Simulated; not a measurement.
# MoCrF6, PBE with spin-orbit coupling: a self-consistent calculation at fixed positions

Program: an electronic-structure code (development build), plane waves with its own PAW datasets. The cell is a known structure type with other elements put in, then strained and with its atoms displaced. It was generated, and needn't be a real material.

## Input

Lengths are in Å, energies in eV and positions fractional. Keys for the starting density, mixing and convergence are left out.

```yaml
crystal:
  lattice:
    - [2.52358, 4.343822, 0.009589]
    - [-2.487806, 4.323168, -0.000294]
    - [-0.002904, -2.884098, 4.590702]
  atoms:
    - { symbol: Mo, position: [0.499921, 0.515307, 0.502743], spin: 2, spin_axis: [-0.00054, -0.53197, 0.84676] }
    - { symbol: Cr, position: [0.001274, 0.986177, 0.992697], spin: -3, spin_axis: [-0.00054, -0.53197, 0.84676] }
    - { symbol: F, position: [0.228712, 0.608912, 0.763531] }
    - { symbol: F, position: [0.931323, 0.224233, 0.783097] }
    - { symbol: F, position: [0.631644, 0.908828, 0.771016] }
    - { symbol: F, position: [0.760818, 0.367696, 0.218052] }
    - { symbol: F, position: [0.055558, 0.788483, 0.220416] }
    - { symbol: F, position: [0.388873, 0.069637, 0.227129] }
kpoints:
  mp_grid: { grid: [4, 5, 4], shift: [0.0, 0.0, 0.0] }
magnetization:
  noncollinear: true
  spin_orbit: true
scf:
  occupations: { method: gaussian, width: 0.0265 }
hamiltonian:
  pseudopotentials: { kind: paw_fr }
  xc: pbe
basis:
  ecutwfc: 420
```

## Result

- Free energy: -13187.0106 eV per cell, -1648.3763 eV per atom (its zero depends on the PAW datasets)
- Energy extrapolated to zero smearing: -13187.0106 eV per cell
- Valence electrons: 70
- k-points at the start of the run: 80
- Spin: spinor wavefunctions
- Total spin moment of the cell: about (-0.4, -0.2, -0.1) μB

Electrons near each atom are the smooth valence density's integral over a sphere (radii in Å: Mo 1.40, Cr 1.40, F 0.96). The spheres may overlap, only waves up to 11 Å⁻¹ are summed, and the values aren't ionic charges. The spin moments are the program's own, under a smooth weight round each atom that overlaps its neighbours', so an atom can show some of a neighbour's spin and they needn't add up to the total.

| Atom | Electrons | Spin moment (x, y, z), μB |
|---|---|---|
| Mo 1 | 12.27 | 0.62, -1.90, 0.06 |
| Cr 2 | 15.30 | -1.13, 2.16, -0.13 |
| F 3 | 6.75 | -0.06, 0.08, -0.01 |
| F 4 | 6.75 | -0.09, 0.13, -0.01 |
| F 5 | 6.78 | -0.06, 0.05, -0.01 |
| F 6 | 6.75 | -0.05, 0.04, -0.01 |
| F 7 | 6.77 | -0.10, 0.16, -0.01 |
| F 8 | 6.72 | -0.05, 0.06, -0.01 |

Long-wave Fourier components of the smooth valence density, as its integral over the cell times exp(-iG·r), in electrons:

| h k l | d, Å | Re | Im |
|---|---|---|---|
| 0 0 1 | 4.594 | 7.03 | 0.75 |
| 1 0 0 | 4.157 | 4.89 | 0.99 |
| 1 1 -1 | 4.131 | 4.69 | 1.49 |
| 0 1 0 | 4.122 | 5.48 | 1.81 |
| 1 0 -1 | 3.673 | 21.2 | -0.28 |
| 1 1 0 | 3.672 | 21.5 | 0.68 |
| 0 1 -1 | 3.666 | 22.2 | 0.60 |
| 1 0 1 | 2.708 | 15.7 | 1.56 |
| 1 1 -2 | 2.694 | 13.4 | -0.78 |
| 0 1 1 | 2.691 | 13.9 | -1.48 |
| 2 1 -1 | 2.512 | -0.69 | -0.30 |
| 1 -1 0 | 2.506 | 2.33 | 0.36 |
| 1 2 -1 | 2.494 | -0.40 | -0.47 |
| 1 1 1 | 2.328 | 0.59 | 0.45 |

This state isn't known to be the ground state.
